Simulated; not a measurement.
# Mg2Cu4O6, PBE +U: a self-consistent calculation at fixed positions

Program: an electronic-structure code (development build), plane waves with its own PAW datasets. The cell is a slab in vacuum. It was generated, and needn't be a real material.

## Input

Lengths are in Å, energies in eV and positions fractional. Keys for the starting density, mixing and convergence are left out.

```yaml
crystal:
  lattice:
    - [3.240128, 0.0, 0.0]
    - [-0.215302, 4.078146, 0.0]
    - [0.0, 0.0, 20.244942]
  atoms:
    - { symbol: Mg, position: [0.281745, 0.326765, 0.259882] }
    - { symbol: Mg, position: [0.69884, 0.758326, 0.039997] }
    - { symbol: Cu, position: [0.80998, 0.796566, 0.208346], spin: 1.0 }
    - { symbol: Cu, position: [0.746964, 0.774449, 0.356683], spin: 1.0 }
    - { symbol: Cu, position: [0.207747, 0.284629, 0.11652], spin: 1.0 }
    - { symbol: Cu, position: [0.114975, 0.300563, 0.428836], spin: 1.0 }
    - { symbol: O, position: [0.340271, 0.728225, 0.264451] }
    - { symbol: O, position: [0.527711, 0.192309, 0.045974] }
    - { symbol: O, position: [0.745561, 0.254906, 0.19786] }
    - { symbol: O, position: [0.812856, 0.362073, 0.343149] }
    - { symbol: O, position: [0.107156, 0.762365, 0.108171] }
    - { symbol: O, position: [0.025322, 0.764347, 0.440804] }
kpoints:
  mp_grid: { grid: [6, 5, 1], shift: [0.0, 0.5, 0.0] }
magnetization:
  spin_polarized: true
scf:
  occupations: { method: fermi_dirac, width: 0.0257 }
hamiltonian:
  pseudopotentials: { kind: paw }
  xc: pbe
  hubbard:
    projectors: all-electron-ortho-atomic
    sites: [{ species: Cu, l: d, u_eff: 2.99 }]
basis:
  ecutwfc: 420
```

## Result

- Free energy: -33743.9330 eV per cell, -2811.9944 eV per atom (its zero depends on the PAW datasets)
- Energy extrapolated to zero smearing: -33743.9293 eV per cell
- Valence electrons: 132
- k-points at the start of the run: 16
- Spin: collinear
- Total spin moment of the cell: about 3.5 μB

Electrons near each atom are the smooth valence density's integral over a sphere (radii in Å: Mg 1.40, Cu 1.40, O 0.95). The spheres may overlap, only waves up to 11 Å⁻¹ are summed, and the values aren't ionic charges. The spin moments are the program's own, from other spheres that don't overlap.

| Atom | Electrons | Spin moment, μB |
|---|---|---|
| Mg 1 | 10.43 | 0.00 |
| Mg 2 | 9.52 | 0.00 |
| Cu 3 | 18.96 | 0.53 |
| Cu 4 | 19.05 | 0.48 |
| Cu 5 | 18.86 | 0.53 |
| Cu 6 | 18.41 | 0.40 |
| O 7 | 5.78 | 0.17 |
| O 8 | 5.65 | 0.12 |
| O 9 | 5.68 | 0.17 |
| O 10 | 5.67 | 0.26 |
| O 11 | 5.64 | 0.16 |
| O 12 | 5.50 | 0.37 |

Long-wave Fourier components of the smooth valence density, as its integral over the cell times exp(-iG·r), in electrons:

| h k l | d, Å | Re | Im |
|---|---|---|---|
| 0 0 1 | 20.245 | 1.99 | -90.3 |
| 0 0 2 | 10.123 | -10.0 | -0.84 |
| 0 0 3 | 6.748 | -1.71 | -31.1 |
| 0 0 4 | 5.061 | -13.8 | 8.31 |
| 0 1 0 | 4.078 | -6.18 | 2.58 |
| 0 0 5 | 4.049 | 13.7 | -16.5 |
| 0 1 1 | 3.998 | 11.7 | 3.00 |
| 0 1 -1 | 3.998 | -0.09 | -5.79 |
| 0 1 2 | 3.783 | -7.99 | -18.0 |
| 0 1 -2 | 3.783 | 8.19 | -7.68 |
| 0 1 3 | 3.490 | -16.7 | 17.3 |
| 0 1 -3 | 3.490 | 15.2 | 10.2 |
| 0 0 6 | 3.374 | -19.7 | -11.4 |
| 1 0 0 | 3.236 | 19.2 | 6.46 |

This state isn't known to be the ground state.
